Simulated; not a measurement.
# Zn4Lu2, r2SCAN: a self-consistent calculation at fixed positions

Program: an electronic-structure code (development build), plane waves with its own PAW datasets. The cell is a known structure type with other elements put in, then strained and with its atoms displaced. It was generated, and needn't be a real material.

## Input

Lengths are in Å, energies in eV and positions fractional. Keys for the starting density, mixing and convergence are left out.

```yaml
crystal:
  lattice:
    - [-0.005417, 3.932764, 3.737901]
    - [3.942033, 0.000607, 3.731877]
    - [3.801859, 3.786565, 0.140781]
  atoms:
    - { symbol: Zn, position: [0.623537, 0.618028, 0.633648] }
    - { symbol: Zn, position: [0.125089, 0.62177, 0.618449] }
    - { symbol: Zn, position: [0.623849, 0.627227, 0.113168] }
    - { symbol: Zn, position: [0.60936, 0.131851, 0.629991] }
    - { symbol: Lu, position: [0.993119, 0.000408, 0.010144] }
    - { symbol: Lu, position: [0.256592, 0.246332, 0.261351] }
kpoints:
  mp_grid: { grid: [4, 4, 4], shift: [0.0, 0.0, 0.0] }
magnetization:
  spin_polarized: false
scf:
  occupations: { method: fermi_dirac }
  lower_state_search: "off"
hamiltonian:
  pseudopotentials: { kind: paw }
  xc: r2scan
basis:
  ecutwfc: 500
```

## Result

- Free energy: -42792.0662 eV per cell, -7132.0110 eV per atom (its zero depends on the PAW datasets)
- Energy extrapolated to zero smearing: -42792.0037 eV per cell
- Valence electrons: 98
- k-points at the start of the run: 36
- Spin: not polarised

Electrons near each atom are the smooth valence density's integral over a sphere (radii in Å: Zn 1.40, Lu 1.40). The spheres may overlap, only waves up to 11 Å⁻¹ are summed, and the values aren't ionic charges.

| Atom | Electrons |
|---|---|
| Zn 1 | 11.41 |
| Zn 2 | 11.42 |
| Zn 3 | 11.43 |
| Zn 4 | 11.43 |
| Lu 5 | 22.88 |
| Lu 6 | 22.89 |

Long-wave Fourier components of the smooth valence density, as its integral over the cell times exp(-iG·r), in electrons:

| h k l | d, Å | Re | Im |
|---|---|---|---|
| 1 1 1 | 4.439 | 9.28 | 4.69 |
| 1 0 0 | 4.439 | 4.65 | -6.26 |
| 0 1 0 | 4.429 | 6.12 | -7.02 |
| 0 0 1 | 4.219 | 5.53 | -6.58 |
| 0 1 1 | 3.871 | 0.61 | -0.40 |
| 1 0 1 | 3.855 | -0.85 | 1.77 |
| 1 1 0 | 3.661 | -0.28 | 1.15 |
| 1 -1 0 | 2.786 | 32.7 | -1.40 |
| 1 2 1 | 2.710 | 32.0 | -0.61 |
| 2 1 1 | 2.709 | 31.8 | -0.76 |
| 1 1 2 | 2.680 | 31.6 | -3.88 |
| 1 0 -1 | 2.612 | 31.1 | 4.49 |
| 0 1 -1 | 2.603 | 31.1 | 3.80 |
| 0 2 1 | 2.362 | 25.4 | 23.5 |

This state isn't known to be the ground state.
